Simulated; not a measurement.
# ClCuO2, a composed functional: a self-consistent calculation at fixed positions

Program: an electronic-structure code (development build), plane waves with its own PAW datasets. The cell is a known structure type with other elements put in, at an estimated volume. It was generated, and needn't be a real material.

## Input

Lengths are in Å, energies in eV and positions fractional. Keys for the starting density, mixing and convergence are left out.

```yaml
crystal:
  lattice:
    - [3.33760292, 0.0, 0.0]
    - [-1.66880146, 2.89045101, 0.0]
    - [0.0, -1.92696404, 6.21029677]
  atoms:
    - { symbol: Cl, position: [0.5, 0.0, 0.5] }
    - { symbol: Cu, position: [0.0, 0.0, 0.0], spin: 1.0 }
    - { symbol: O, position: [0.111, 0.222, 0.333] }
    - { symbol: O, position: [0.889, 0.778, 0.667] }
kpoints:
  mp_grid: { grid: [6, 6, 3], shift: [0, 0, 0] }
magnetization:
  spin_polarized: true
scf:
  occupations: { method: fermi_dirac }
hamiltonian:
  pseudopotentials: { kind: paw }
  xc: { exchange: pbe, correlation: pbe, exx: { coeff: 0.368 } }
basis:
  ecutwfc: 420
```

## Result

- Free energy: -8828.2996 eV per cell, -2207.0749 eV per atom (its zero depends on the PAW datasets)
- Energy extrapolated to zero smearing: -8828.2996 eV per cell
- Valence electrons: 38
- k-points at the start of the run: 34
- Spin: collinear
- Total spin moment of the cell: about 0.0 μB

Electrons near each atom are the smooth valence density's integral over a sphere (radii in Å: Cl 1.28, Cu 1.40, O 0.95). The spheres may overlap, only waves up to 11 Å⁻¹ are summed, and the values aren't ionic charges. The spin moments are the program's own, from other spheres that don't overlap.

| Atom | Electrons | Spin moment, μB |
|---|---|---|
| Cl 1 | 6.10 | 0.00 |
| Cu 2 | 18.21 | 0.00 |
| O 3 | 5.36 | -1.07 |
| O 4 | 5.36 | 1.07 |

Long-wave Fourier components of the smooth valence density, as its integral over the cell times exp(-iG·r), in electrons:

| h k l | d, Å | Re | Im |
|---|---|---|---|
| 0 0 1 | 6.210 | 6.17 | 0.00 |
| 0 0 2 | 3.105 | 13.8 | 0.00 |
| 0 1 -1 | 2.856 | 17.6 | 0.00 |
| 1 0 0 | 2.856 | 17.6 | 0.00 |
| 1 -1 0 | 2.856 | 17.6 | 0.00 |
| 0 1 0 | 2.761 | 18.5 | 0.00 |
| 1 0 -1 | 2.761 | 18.5 | 0.00 |
| 1 -1 1 | 2.761 | 18.5 | 0.00 |
| 0 1 -2 | 2.456 | 8.70 | 0.00 |
| 1 0 1 | 2.456 | 8.70 | 0.00 |
| 1 -1 -1 | 2.456 | 8.70 | 0.00 |
| 0 1 1 | 2.284 | 4.27 | 0.00 |
| 1 0 -2 | 2.284 | 4.27 | 0.00 |
| 1 -1 2 | 2.284 | 4.27 | 0.00 |

This state isn't known to be the ground state.
